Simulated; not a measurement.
# S4MnGa2, PBE: a self-consistent calculation at fixed positions

Program: an electronic-structure code (development build), plane waves with its own PAW datasets. The cell is a known structure type with other elements put in, at an estimated volume. It was generated, and needn't be a real material.

## Input

Lengths are in Å, energies in eV and positions fractional. Keys for the starting density, mixing and convergence are left out.

```yaml
crystal:
  lattice:
    - [0.0, 5.416985, 0.0]
    - [5.416985, 0.0, 0.0]
    - [2.708493, 2.708493, -5.134493]
  atoms:
    - { symbol: S, position: [0.382, 0.361, 0.766] }
    - { symbol: S, position: [0.639, 0.148, 0.234] }
    - { symbol: S, position: [0.852, 0.873, 0.766] }
    - { symbol: S, position: [0.127, 0.618, 0.234] }
    - { symbol: Mn, position: [0.25, 0.75, 0.5] }
    - { symbol: Ga, position: [0.75, 0.25, 0.5] }
    - { symbol: Ga, position: [0.0, 0.0, 0.0] }
kpoints:
  mp_grid: { grid: [4, 4, 4], shift: [0.0, 0.0, 0.0] }
magnetization:
  spin_polarized: false
scf:
  occupations: { method: fermi_dirac }
  lower_state_search: "off"
hamiltonian:
  pseudopotentials: { kind: paw }
  xc: pbe
basis:
  ecutwfc: 420
```

## Result

- Free energy: -15075.2133 eV per cell, -2153.6019 eV per atom (its zero depends on the PAW datasets)
- Energy extrapolated to zero smearing: -15075.0692 eV per cell
- Valence electrons: 65
- k-points at the start of the run: 14
- Spin: not polarised

Electrons near each atom are the smooth valence density's integral over a sphere (radii in Å: S 1.32, Mn 1.40, Ga 1.40). The spheres may overlap, only waves up to 11 Å⁻¹ are summed, and the values aren't ionic charges.

| Atom | Electrons |
|---|---|
| S 1 | 5.37 |
| S 2 | 5.37 |
| S 3 | 5.37 |
| S 4 | 5.37 |
| Mn 5 | 14.25 |
| Ga 6 | 12.36 |
| Ga 7 | 12.35 |

Long-wave Fourier components of the smooth valence density, as its integral over the cell times exp(-iG·r), in electrons:

| h k l | d, Å | Re | Im |
|---|---|---|---|
| 0 0 1 | 5.135 | -11.1 | 0.00 |
| 0 1 0 | 4.791 | 10.5 | 1.04 |
| 0 1 1 | 4.791 | 10.5 | -1.04 |
| 1 0 0 | 4.791 | 10.5 | -1.04 |
| 1 0 1 | 4.791 | 10.5 | 1.04 |
| 1 1 1 | 3.830 | -11.7 | 0.00 |
| 1 -1 0 | 3.830 | -11.7 | 0.00 |
| 1 1 2 | 3.070 | 28.8 | -10.9 |
| 1 -1 1 | 3.070 | 28.8 | 10.9 |
| 1 -1 -1 | 3.070 | 28.8 | -10.9 |
| 1 1 0 | 3.070 | 28.8 | 10.9 |
| 0 1 2 | 2.894 | 8.88 | 1.83 |
| 0 1 -1 | 2.894 | 8.88 | -1.83 |
| 1 0 2 | 2.894 | 8.88 | -1.83 |

This state isn't known to be the ground state.
